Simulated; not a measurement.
# LaFeIn2Sb, PBE: a self-consistent calculation at fixed positions

Program: an electronic-structure code (development build), plane waves with its own PAW datasets. The cell is a crystal's, with a point defect. It was generated, and needn't be a real material.

## Input

Lengths are in Å, energies in eV and positions fractional. Keys for the starting density, mixing and convergence are left out.

```yaml
crystal:
  lattice:
    - [-0.014249, 4.743973, -0.014299]
    - [4.590877, -0.014249, -0.066955]
    - [2.364782, 2.381192, -5.33386]
  atoms:
    - { symbol: La, position: [0.961469, 0.983918, 0.007676] }
    - { symbol: Fe, position: [0.658167, 0.641832, 0.678419] }
    - { symbol: In, position: [0.416879, 0.410223, 0.135989] }
    - { symbol: Sb, position: [0.768387, 0.26003, 0.474049] }
    - { symbol: In, position: [0.233721, 0.748877, 0.510086] }
kpoints:
  mp_grid: { grid: [4, 4, 4], shift: [0.0, 0.0, 0.5] }
magnetization:
  spin_polarized: false
scf:
  occupations: { method: fermi_dirac }
  lower_state_search: "off"
hamiltonian:
  pseudopotentials: { kind: paw }
  xc: pbe
basis:
  ecutwfc: 420
```

## Result

- Free energy: -28411.8046 eV per cell, -5682.3609 eV per atom (its zero depends on the PAW datasets)
- Energy extrapolated to zero smearing: -28411.7350 eV per cell
- Valence electrons: 68
- k-points at the start of the run: 32
- Spin: not polarised

Electrons near each atom are the smooth valence density's integral over a sphere (radii in Å: La 1.40, Fe 1.40, In 1.40, Sb 1.40). The spheres may overlap, only waves up to 11 Å⁻¹ are summed, and the values aren't ionic charges.

| Atom | Electrons |
|---|---|
| La 1 | 8.19 |
| Fe 2 | 15.90 |
| In 3 | 11.69 |
| Sb 4 | 13.25 |
| In 5 | 11.65 |

Long-wave Fourier components of the smooth valence density, as its integral over the cell times exp(-iG·r), in electrons:

| h k l | d, Å | Re | Im |
|---|---|---|---|
| 0 0 1 | 5.292 | -14.4 | 3.17 |
| 1 0 1 | 4.339 | -9.77 | -8.75 |
| 1 0 0 | 4.319 | -7.32 | 9.62 |
| 0 1 1 | 4.256 | -10.4 | -7.64 |
| 0 1 0 | 4.167 | -11.1 | 4.47 |
| 1 -1 0 | 3.309 | 7.04 | -1.22 |
| 1 1 1 | 3.288 | 6.54 | 4.62 |
| 1 0 2 | 2.839 | 9.92 | 7.22 |
| 0 1 2 | 2.837 | 14.8 | 5.62 |
| 1 -1 -1 | 2.827 | 17.9 | -4.22 |
| 1 1 2 | 2.825 | 18.6 | 7.01 |
| 1 0 -1 | 2.822 | 9.45 | -5.66 |
| 1 -1 1 | 2.785 | 19.4 | 6.24 |
| 1 1 0 | 2.762 | 18.1 | -3.73 |

This state isn't known to be the ground state.
